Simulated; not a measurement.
# Fe2Se2, PBE: a self-consistent calculation at fixed positions

Program: an electronic-structure code (development build), plane waves with its own PAW datasets. The cell is a known structure type with other elements put in, at an estimated volume. It was generated, and needn't be a real material.

## Input

Lengths are in Å, energies in eV and positions fractional. Keys for the starting density, mixing and convergence are left out.

```yaml
crystal:
  lattice:
    - [5.4738915, 2.73694575, 2.73694575]
    - [2.73694575, 5.4738915, 2.73694575]
    - [2.73694575, 2.73694575, 5.4738915]
  atoms:
    - { symbol: Fe, position: [0.0, 0.0, 0.0], spin: 4.0 }
    - { symbol: Fe, position: [0.5, 0.5, 0.5], spin: -4.0 }
    - { symbol: Se, position: [0.25, 0.25, 0.25] }
    - { symbol: Se, position: [0.75, 0.75, 0.75] }
kpoints:
  mp_grid: { grid: [5, 5, 5], shift: [0.0, 0.0, 0.0] }
magnetization:
  spin_polarized: true
scf:
  occupations: { method: fermi_dirac, width: 0.0298 }
hamiltonian:
  pseudopotentials: { kind: paw }
  xc: pbe
basis:
  ecutwfc: 420
```

## Result

- Free energy: -19898.5974 eV per cell, -4974.6493 eV per atom (its zero depends on the PAW datasets)
- Energy extrapolated to zero smearing: -19898.5902 eV per cell
- Valence electrons: 64
- k-points at the start of the run: 63 (the crystal's symmetry wasn't imposed)
- Spin: collinear
- Total spin moment of the cell: about 0.0 μB

Electrons near each atom are the smooth valence density's integral over a sphere (radii in Å: Fe 1.40, Se 1.40). The spheres may overlap, only waves up to 11 Å⁻¹ are summed, and the values aren't ionic charges. The spin moments are the program's own, from other spheres that don't overlap.

| Atom | Electrons | Spin moment, μB |
|---|---|---|
| Fe 1 | 14.97 | 3.29 |
| Fe 2 | 14.97 | -3.29 |
| Se 3 | 15.03 | 0.00 |
| Se 4 | 15.03 | 0.00 |

Long-wave Fourier components of the smooth valence density, as the integral over the cell of the density times exp(-iG·r), in electrons:

| h k l | d, Å | Re | Im |
|---|---|---|---|
| 0 1 1 | 3.160 | 0.81 | 0.00 |
| 1 0 1 | 3.160 | 0.77 | 0.00 |
| 1 1 0 | 3.160 | 0.82 | 0.00 |
| 2 2 2 | 3.160 | 0.79 | 0.00 |
| 2 1 1 | 2.737 | 41.8 | 0.00 |
| 1 1 2 | 2.737 | 41.8 | 0.00 |
| 1 2 1 | 2.737 | 41.8 | 0.00 |
| 0 1 -1 | 1.935 | 31.3 | 0.00 |
| 1 0 -1 | 1.935 | 31.4 | 0.00 |
| 1 -1 0 | 1.935 | 31.3 | 0.00 |
| 3 2 3 | 1.935 | 31.3 | 0.00 |
| 2 3 3 | 1.935 | 31.4 | 0.00 |
| 3 3 2 | 1.935 | 31.4 | 0.00 |
| 3 1 2 | 1.650 | 1.13 | 0.00 |

This state isn't known to be the ground state.
